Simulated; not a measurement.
# In4Bi2, PBE: a self-consistent calculation at fixed positions

Program: an electronic-structure code (development build), plane waves with its own PAW datasets. The cell matches entry 1527697 of the Crystallography Open Database, at 0.973 times its volume per atom.

## Input

Lengths are in Å, energies in eV and positions fractional. Keys for the starting density, mixing and convergence are left out.

```yaml
crystal:
  lattice:
    - [5.426811, 0.0, 0.0]
    - [-2.713406, 4.699761, 0.0]
    - [0.0, 0.0, 6.481254]
  atoms:
    - { symbol: In, position: [0.0, 0.0, 0.0] }
    - { symbol: In, position: [0.0, 0.0, 0.5] }
    - { symbol: In, position: [0.3333, 0.6667, 0.75] }
    - { symbol: In, position: [0.6666, 0.3333, 0.25] }
    - { symbol: Bi, position: [0.3333, 0.6667, 0.25] }
    - { symbol: Bi, position: [0.6666, 0.3333, 0.75] }
kpoints:
  mp_grid: { grid: [4, 4, 3], shift: [0.0, 0.0, 0.0] }
magnetization:
  spin_polarized: false
scf:
  occupations: { method: fermi_dirac }
  lower_state_search: "off"
hamiltonian:
  pseudopotentials: { kind: paw }
  xc: pbe
basis:
  ecutwfc: 420
```

## Result

- Free energy: -47184.5057 eV per cell, -7864.0843 eV per atom (its zero depends on the PAW datasets)
- Energy extrapolated to zero smearing: -47184.4545 eV per cell
- Valence electrons: 82
- k-points at the start of the run: 14
- Spin: not polarised

Electrons near each atom are the smooth valence density's integral over a sphere (radii in Å: In 1.40, Bi 1.40). The spheres may overlap, only waves up to 11 Å⁻¹ are summed, and the values aren't ionic charges.

| Atom | Electrons |
|---|---|
| In 1 | 11.35 |
| In 2 | 11.35 |
| In 3 | 11.41 |
| In 4 | 11.41 |
| Bi 5 | 12.83 |
| Bi 6 | 12.83 |

Long-wave Fourier components of the smooth valence density, as its integral over the cell times exp(-iG·r), in electrons:

| h k l | d, Å | Re | Im |
|---|---|---|---|
| 0 1 0 | 4.700 | -1.16 | 0.00 |
| 1 0 0 | 4.700 | -1.18 | -0.01 |
| 1 -1 0 | 4.700 | -1.18 | -0.01 |
| 0 1 1 | 3.805 | 1.36 | 0.00 |
| 0 1 -1 | 3.805 | -1.36 | 0.00 |
| 1 0 1 | 3.805 | -1.36 | 0.00 |
| 1 0 -1 | 3.805 | 1.36 | 0.00 |
| 1 -1 1 | 3.805 | 1.36 | 0.00 |
| 1 -1 -1 | 3.805 | -1.36 | 0.00 |
| 0 0 2 | 3.241 | -17.0 | 0.00 |
| 1 -2 0 | 2.713 | 41.5 | 0.01 |
| 1 1 0 | 2.713 | 41.5 | 0.01 |
| 2 -1 0 | 2.713 | 41.5 | 0.02 |
| 0 1 2 | 2.668 | 27.0 | 0.00 |

This state isn't known to be the ground state.
